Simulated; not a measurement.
# HGeGaCa, a composed functional: a self-consistent calculation at fixed positions

Program: an electronic-structure code (development build), plane waves with its own PAW datasets. The cell is a known structure type with other elements put in, at an estimated volume. It was generated, and needn't be a real material.

## Input

Lengths are in Å, energies in eV and positions fractional. Keys for the starting density, mixing and convergence are left out.

```yaml
crystal:
  lattice:
    - [4.115647, 0.0, 0.0]
    - [-2.057823, 3.564258, 0.0]
    - [0.0, 0.0, 4.791377]
  atoms:
    - { symbol: H, position: [0.6667, 0.3333, 0.925] }
    - { symbol: Ge, position: [0.3333, 0.6667, 0.4337] }
    - { symbol: Ga, position: [0.6667, 0.3333, 0.5568] }
    - { symbol: Ca, position: [0.0, 0.0, 0.0] }
kpoints:
  mp_grid: { grid: [5, 5, 4], shift: [0.0, 0.0, 0.5] }
magnetization:
  spin_polarized: false
scf:
  occupations: { method: fermi_dirac }
  lower_state_search: "off"
hamiltonian:
  pseudopotentials: { kind: paw }
  xc: { exchange: r2scan, correlation: pbe }
basis:
  ecutwfc: 500
```

## Result

- Free energy: -9931.9870 eV per cell, -2482.9967 eV per atom (its zero depends on the PAW datasets)
- Energy extrapolated to zero smearing: -9931.9868 eV per cell
- Valence electrons: 38
- k-points at the start of the run: 30
- Spin: not polarised

Electrons near each atom are the smooth valence density's integral over a sphere (radii in Å: H 0.66, Ge 1.40, Ga 1.40, Ca 1.40). The spheres may overlap, only waves up to 11 Å⁻¹ are summed, and the values aren't ionic charges.

| Atom | Electrons |
|---|---|
| H 1 | 0.68 |
| Ge 2 | 13.15 |
| Ga 3 | 12.26 |
| Ca 4 | 8.41 |

Long-wave Fourier components of the smooth valence density, as its integral over the cell times exp(-iG·r), in electrons:

| h k l | d, Å | Re | Im |
|---|---|---|---|
| 0 0 1 | 4.791 | -12.9 | -0.60 |
| 1 0 0 | 3.564 | -4.42 | -0.02 |
| 0 1 0 | 3.564 | -4.42 | 0.02 |
| 1 -1 0 | 3.564 | -4.43 | 0.02 |
| 0 1 1 | 2.860 | 19.8 | -0.61 |
| 0 1 -1 | 2.860 | 7.19 | -1.05 |
| 1 0 1 | 2.860 | 7.19 | 1.05 |
| 1 0 -1 | 2.860 | 19.8 | 0.61 |
| 1 -1 1 | 2.860 | 19.8 | -0.61 |
| 1 -1 -1 | 2.860 | 7.20 | -1.05 |
| 0 0 2 | 2.396 | 16.5 | 1.44 |
| 1 1 0 | 2.058 | 18.7 | 0.00 |
| 1 -2 0 | 2.058 | 18.7 | 0.00 |
| 2 -1 0 | 2.058 | 18.7 | 0.00 |

This state isn't known to be the ground state.
